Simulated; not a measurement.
# Au7Na4Ge2, a composed functional: a self-consistent calculation at fixed positions

Program: an electronic-structure code (development build), plane waves with its own PAW datasets. The cell is a known structure type with other elements put in, at an estimated volume. It was generated, and needn't be a real material.

## Input

Lengths are in Å, energies in eV and positions fractional. Keys for the starting density, mixing and convergence are left out.

```yaml
crystal:
  lattice:
    - [6.008111, 0.0, 0.0]
    - [-3.004056, 5.203178, 0.0]
    - [0.0, -3.468782, 8.719306]
  atoms:
    - { symbol: Au, position: [0.0, 0.0, 0.0] }
    - { symbol: Na, position: [0.189, 0.378, 0.567] }
    - { symbol: Na, position: [0.811, 0.622, 0.433] }
    - { symbol: Au, position: [0.77663, 0.98606, 0.76269] }
    - { symbol: Au, position: [0.77663, 0.55326, 0.76269] }
    - { symbol: Au, position: [0.20943, 0.98606, 0.76269] }
    - { symbol: Au, position: [0.22337, 0.01394, 0.23731] }
    - { symbol: Au, position: [0.79057, 0.01394, 0.23731] }
    - { symbol: Au, position: [0.22337, 0.44674, 0.23731] }
    - { symbol: Ge, position: [0.4551, 0.9102, 0.3653] }
    - { symbol: Ge, position: [0.5449, 0.0898, 0.6347] }
    - { symbol: Na, position: [0.3144, 0.6288, 0.9432] }
    - { symbol: Na, position: [0.6856, 0.3712, 0.0568] }
kpoints:
  mp_grid: { grid: [4, 4, 2], shift: [0.0, 0.5, 0.0] }
magnetization:
  spin_polarized: false
scf:
  occupations: { method: fermi_dirac }
  lower_state_search: "off"
hamiltonian:
  pseudopotentials: { kind: paw }
  xc: { exchange: r2scan, correlation: pbe }
basis:
  ecutwfc: 500
```

## Result

- Free energy: -106691.2580 eV per cell, -8207.0198 eV per atom (its zero depends on the PAW datasets)
- Energy extrapolated to zero smearing: -106691.2170 eV per cell
- Valence electrons: 197
- k-points at the start of the run: 12
- Spin: not polarised

Electrons near each atom are the smooth valence density's integral over a sphere (radii in Å: Au 1.40, Na 1.40, Ge 1.40). The spheres may overlap, only waves up to 11 Å⁻¹ are summed, and the values aren't ionic charges.

| Atom | Electrons |
|---|---|
| Au 1 | 18.32 |
| Na 2 | 8.16 |
| Na 3 | 8.16 |
| Au 4 | 18.18 |
| Au 5 | 18.17 |
| Au 6 | 18.18 |
| Au 7 | 18.18 |
| Au 8 | 18.18 |
| Au 9 | 18.17 |
| Ge 10 | 13.86 |
| Ge 11 | 13.86 |
| Na 12 | 8.20 |
| Na 13 | 8.20 |

Long-wave Fourier components of the smooth valence density, as its integral over the cell times exp(-iG·r), in electrons:

| h k l | d, Å | Re | Im |
|---|---|---|---|
| 0 0 1 | 8.719 | 9.20 | 0.00 |
| 0 1 -1 | 5.103 | 11.0 | 0.00 |
| 1 0 0 | 5.103 | 11.0 | 0.00 |
| 1 -1 0 | 5.103 | 11.0 | 0.00 |
| 0 1 0 | 4.835 | 46.8 | 0.00 |
| 1 0 -1 | 4.835 | 46.7 | 0.00 |
| 1 -1 1 | 4.835 | 46.7 | 0.00 |
| 0 0 2 | 4.360 | -55.2 | 0.00 |
| 0 1 -2 | 4.072 | -3.74 | 0.00 |
| 1 0 1 | 4.072 | -3.75 | 0.00 |
| 1 -1 -1 | 4.072 | -3.75 | 0.00 |
| 0 1 1 | 3.689 | -0.60 | 0.00 |
| 1 0 -2 | 3.689 | -0.60 | 0.00 |
| 1 -1 2 | 3.689 | -0.60 | 0.00 |

This state isn't known to be the ground state.
